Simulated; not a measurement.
# La2Fe2As2O2, r2SCAN: a self-consistent calculation at fixed positions

Program: an electronic-structure code (development build), plane waves with its own PAW datasets. The cell matches entry 4107570 of the Crystallography Open Database, at 0.982 times its volume per atom.

## Input

Lengths are in Å, energies in eV and positions fractional. Keys for the starting density, mixing and convergence are left out.

```yaml
crystal:
  lattice:
    - [4.0114357, 0.0, 0.0]
    - [0.0, 4.0114357, 0.0]
    - [0.0, 0.0, 8.68914272]
  atoms:
    - { symbol: La, position: [0.25, 0.25, 0.14154] }
    - { symbol: La, position: [0.75, 0.75, 0.85846] }
    - { symbol: Fe, position: [0.75, 0.25, 0.5] }
    - { symbol: Fe, position: [0.25, 0.75, 0.5] }
    - { symbol: As, position: [0.25, 0.25, 0.6512] }
    - { symbol: As, position: [0.75, 0.75, 0.3488] }
    - { symbol: O, position: [0.75, 0.25, 0.0] }
    - { symbol: O, position: [0.25, 0.75, 0.0] }
kpoints:
  mp_grid: { grid: [5, 5, 2], shift: [0.0, 0.0, 0.5] }
magnetization:
  spin_polarized: true
scf:
  occupations: { method: fermi_dirac }
hamiltonian:
  pseudopotentials: { kind: paw }
  xc: r2scan
basis:
  ecutwfc: 500
```

## Result

- Free energy: -32377.8555 eV per cell, -4047.2319 eV per atom (its zero depends on the PAW datasets)
- Energy extrapolated to zero smearing: -32377.8020 eV per cell
- Valence electrons: 96
- k-points at the start of the run: 25 (the crystal's symmetry wasn't imposed)
- Spin: collinear
- Total spin moment of the cell: about 0.0 μB

Electrons near each atom are the smooth valence density's integral over a sphere (radii in Å: La 1.40, Fe 1.40, As 1.40, O 0.95). The spheres may overlap, only waves up to 11 Å⁻¹ are summed, and the values aren't ionic charges. The spin moments are the program's own, from other spheres that don't overlap.

| Atom | Electrons | Spin moment, μB |
|---|---|---|
| La 1 | 8.30 | 0.00 |
| La 2 | 8.30 | 0.00 |
| Fe 3 | 15.73 | -2.64 |
| Fe 4 | 15.73 | 2.64 |
| As 5 | 14.44 | 0.00 |
| As 6 | 14.44 | 0.00 |
| O 7 | 5.77 | 0.01 |
| O 8 | 5.77 | -0.01 |

Long-wave Fourier components of the smooth valence density, as its integral over the cell times exp(-iG·r), in electrons:

| h k l | d, Å | Re | Im |
|---|---|---|---|
| 0 0 1 | 8.689 | -23.3 | 0.00 |
| 0 0 2 | 4.345 | 27.0 | 0.00 |
| 0 1 1 | 3.642 | 10.1 | 0.00 |
| 0 1 -1 | 3.642 | -10.1 | 0.00 |
| 1 0 1 | 3.642 | 10.1 | 0.00 |
| 1 0 -1 | 3.642 | -10.1 | 0.00 |
| 0 1 2 | 2.947 | -26.5 | 0.00 |
| 0 1 -2 | 2.947 | 26.5 | 0.00 |
| 1 0 2 | 2.947 | -26.5 | 0.00 |
| 1 0 -2 | 2.947 | 26.5 | 0.00 |
| 0 0 3 | 2.896 | -1.20 | 0.00 |
| 1 1 0 | 2.837 | 4.15 | 0.00 |
| 1 -1 0 | 2.837 | -4.15 | 0.00 |
| 1 1 1 | 2.696 | -6.17 | 0.00 |

This state isn't known to be the ground state.
